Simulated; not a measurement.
# TaIrGa3, PBEsol: a self-consistent calculation at fixed positions

Program: an electronic-structure code (development build), plane waves with its own PAW datasets. The cell is a known structure type with other elements put in, at an estimated volume. It was generated, and needn't be a real material.

## Input

Lengths are in Å, energies in eV and positions fractional. Keys for the starting density, mixing and convergence are left out.

```yaml
crystal:
  lattice:
    - [4.262677, 0.0, 0.0]
    - [0.0, 4.262677, 0.0]
    - [0.0, 0.0, 4.262677]
  atoms:
    - { symbol: Ta, position: [0.5, 0.5, 0.5] }
    - { symbol: Ir, position: [0.0, 0.0, 0.0] }
    - { symbol: Ga, position: [0.0, 0.5, 0.0] }
    - { symbol: Ga, position: [0.5, 0.0, 0.0] }
    - { symbol: Ga, position: [0.0, 0.0, 0.5] }
kpoints:
  mp_grid: { grid: [4, 4, 4], shift: [0.0, 0.0, 0.0] }
magnetization:
  spin_polarized: false
scf:
  occupations: { method: fermi_dirac, width: 0.0111 }
  lower_state_search: "off"
hamiltonian:
  pseudopotentials: { kind: paw }
  xc: pbesol
basis:
  ecutwfc: 420
```

## Result

- Free energy: -32828.5733 eV per cell, -6565.7147 eV per atom (its zero depends on the PAW datasets)
- Energy extrapolated to zero smearing: -32828.5710 eV per cell
- Valence electrons: 69
- k-points at the start of the run: 10
- Spin: not polarised

Electrons near each atom are the smooth valence density's integral over a sphere (radii in Å: Ta 1.40, Ir 1.40, Ga 1.40). The spheres may overlap, only waves up to 11 Å⁻¹ are summed, and the values aren't ionic charges.

| Atom | Electrons |
|---|---|
| Ta 1 | 10.86 |
| Ir 2 | 17.53 |
| Ga 3 | 13.07 |
| Ga 4 | 13.07 |
| Ga 5 | 13.07 |

Long-wave Fourier components of the smooth valence density, as its integral over the cell times exp(-iG·r), in electrons:

| h k l | d, Å | Re | Im |
|---|---|---|---|
| 0 0 1 | 4.263 | 14.6 | 0.00 |
| 0 1 0 | 4.263 | 14.6 | 0.00 |
| 1 0 0 | 4.263 | 14.6 | 0.00 |
| 0 1 1 | 3.014 | 7.56 | 0.00 |
| 0 1 -1 | 3.014 | 7.56 | 0.00 |
| 1 0 1 | 3.014 | 7.56 | 0.00 |
| 1 0 -1 | 3.014 | 7.56 | 0.00 |
| 1 1 0 | 3.014 | 7.56 | 0.00 |
| 1 -1 0 | 3.014 | 7.56 | 0.00 |
| 1 1 1 | 2.461 | -21.0 | 0.00 |
| 1 1 -1 | 2.461 | -21.0 | 0.00 |
| 1 -1 1 | 2.461 | -21.0 | 0.00 |
| 1 -1 -1 | 2.461 | -21.0 | 0.00 |
| 0 0 2 | 2.131 | 32.1 | 0.00 |

This state isn't known to be the ground state.
